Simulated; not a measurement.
# Sc, LC-ωPBE: a self-consistent calculation at fixed positions

Program: an electronic-structure code (development build), plane waves with its own PAW datasets. The system is an isolated atom, molecule or cluster in a periodic box.

## Input

Lengths are in Å, energies in eV and positions fractional. Keys for the starting density, mixing and convergence are left out.

```yaml
crystal:
  lattice:
    - [9.425761, 0.0, 0.0]
    - [0.0, 9.425761, 0.0]
    - [0.0, 0.0, 9.425761]
  atoms:
    - { symbol: Sc, position: [0.5, 0.5, 0.5], spin: 1.0 }
kpoints:
  mp_grid: { grid: [1, 1, 1], shift: [0, 0, 0] }
magnetization:
  spin_polarized: true
scf:
  occupations: { method: gaussian, width: 0.1095 }
hamiltonian:
  pseudopotentials: { kind: paw }
  xc: lc_wpbe
basis:
  ecutwfc: 420
```

## Result

- Free energy: -2133.0902 eV per cell, -2133.0902 eV per atom (its zero depends on the PAW datasets)
- Valence electrons: 11
- Spin: collinear
- Total spin moment of the cell: about 1.0 μB

Electrons near each atom are the smooth valence density's integral over a sphere (radii in Å: Sc 1.40). The spheres may overlap, only waves up to 11 Å⁻¹ are summed, and the values aren't ionic charges. The spin moments are the program's own, from other spheres that don't overlap.

| Atom | Electrons | Spin moment, μB |
|---|---|---|
| Sc 1 | 9.21 | 1.00 |

Long-wave Fourier components of the smooth valence density, as its integral over the cell times exp(-iG·r), in electrons:

| h k l | d, Å | Re | Im |
|---|---|---|---|
| 0 0 1 | 9.426 | -10.1 | 0.00 |
| 0 1 0 | 9.426 | -10.1 | 0.00 |
| 1 0 0 | 9.426 | -10.1 | 0.00 |
| 0 1 1 | 6.665 | 9.35 | 0.00 |
| 0 1 -1 | 6.665 | 9.35 | 0.00 |
| 1 0 1 | 6.665 | 9.35 | 0.00 |
| 1 0 -1 | 6.665 | 9.35 | 0.00 |
| 1 1 0 | 6.665 | 9.33 | 0.00 |
| 1 -1 0 | 6.665 | 9.33 | 0.00 |
| 1 1 1 | 5.442 | -8.74 | 0.00 |
| 1 1 -1 | 5.442 | -8.74 | 0.00 |
| 1 -1 1 | 5.442 | -8.74 | 0.00 |
| 1 -1 -1 | 5.442 | -8.74 | 0.00 |
| 0 0 2 | 4.713 | 8.32 | 0.00 |

This state isn't known to be the ground state.
